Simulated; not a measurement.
# O6Cr2Ce2, PBE: a self-consistent calculation at fixed positions

Program: an electronic-structure code (development build), plane waves with its own PAW datasets. The cell is strained, with displaced atoms. It was generated, and needn't be a real material.

## Input

Lengths are in Å, energies in eV and positions fractional. Keys for the starting density, mixing and convergence are left out.

```yaml
crystal:
  lattice:
    - [7.570761, -0.135788, 0.04814]
    - [-0.067894, 3.797353, -0.044708]
    - [0.02407, -0.044708, 3.871213]
  atoms:
    - { symbol: O, position: [0.242624, 0.516424, 0.014141] }
    - { symbol: O, position: [0.754655, 0.507064, 0.04322] }
    - { symbol: O, position: [4.9e-05, 0.478959, 0.464065] }
    - { symbol: O, position: [0.494967, 0.510657, 0.505732] }
    - { symbol: O, position: [0.247491, 0.977128, 0.510344] }
    - { symbol: O, position: [0.752206, 0.026149, 0.500547] }
    - { symbol: Cr, position: [0.252972, 0.510243, 0.523335] }
    - { symbol: Cr, position: [0.755544, 0.510763, 0.489952] }
    - { symbol: Ce, position: [0.000893, 0.009814, 0.025933] }
    - { symbol: Ce, position: [0.474509, 0.019358, 0.008615] }
kpoints:
  mp_grid: { grid: [3, 5, 5], shift: [0.5, 0.5, 0.5] }
magnetization:
  spin_polarized: false
scf:
  occupations: { method: fermi_dirac }
  lower_state_search: "off"
hamiltonian:
  pseudopotentials: { kind: paw }
  xc: pbe
basis:
  ecutwfc: 420
```

## Result

- Free energy: -23320.2841 eV per cell, -2332.0284 eV per atom (its zero depends on the PAW datasets)
- Energy extrapolated to zero smearing: -23319.9862 eV per cell
- Valence electrons: 88
- k-points at the start of the run: 38
- Spin: not polarised

Electrons near each atom are the smooth valence density's integral over a sphere (radii in Å: O 0.95, Cr 1.40, Ce 1.40). The spheres may overlap, only waves up to 11 Å⁻¹ are summed, and the values aren't ionic charges.

| Atom | Electrons |
|---|---|
| O 1 | 5.76 |
| O 2 | 5.76 |
| O 3 | 5.77 |
| O 4 | 5.75 |
| O 5 | 5.79 |
| O 6 | 5.74 |
| Cr 7 | 15.16 |
| Cr 8 | 15.14 |
| Ce 9 | 9.31 |
| Ce 10 | 9.30 |

Long-wave Fourier components of the smooth valence density, as its integral over the cell times exp(-iG·r), in electrons:

| h k l | d, Å | Re | Im |
|---|---|---|---|
| 1 0 0 | 7.567 | 0.95 | -1.85 |
| 0 0 1 | 3.870 | -18.6 | -2.95 |
| 0 1 0 | 3.795 | -18.6 | 0.54 |
| 2 0 0 | 3.783 | -18.9 | 3.23 |
| 1 0 1 | 3.462 | 3.44 | -3.05 |
| 1 -1 0 | 3.442 | -1.89 | -0.20 |
| 1 0 -1 | 3.429 | -3.06 | 0.96 |
| 1 1 0 | 3.345 | 1.36 | -1.34 |
| 0 1 -1 | 2.741 | 17.1 | -1.91 |
| 2 -1 0 | 2.728 | 16.5 | 2.77 |
| 2 0 1 | 2.722 | 16.8 | -1.29 |
| 2 0 -1 | 2.689 | 16.3 | 0.95 |
| 0 1 1 | 2.679 | 16.1 | 0.15 |
| 2 1 0 | 2.633 | 16.0 | -2.51 |

This state isn't known to be the ground state.
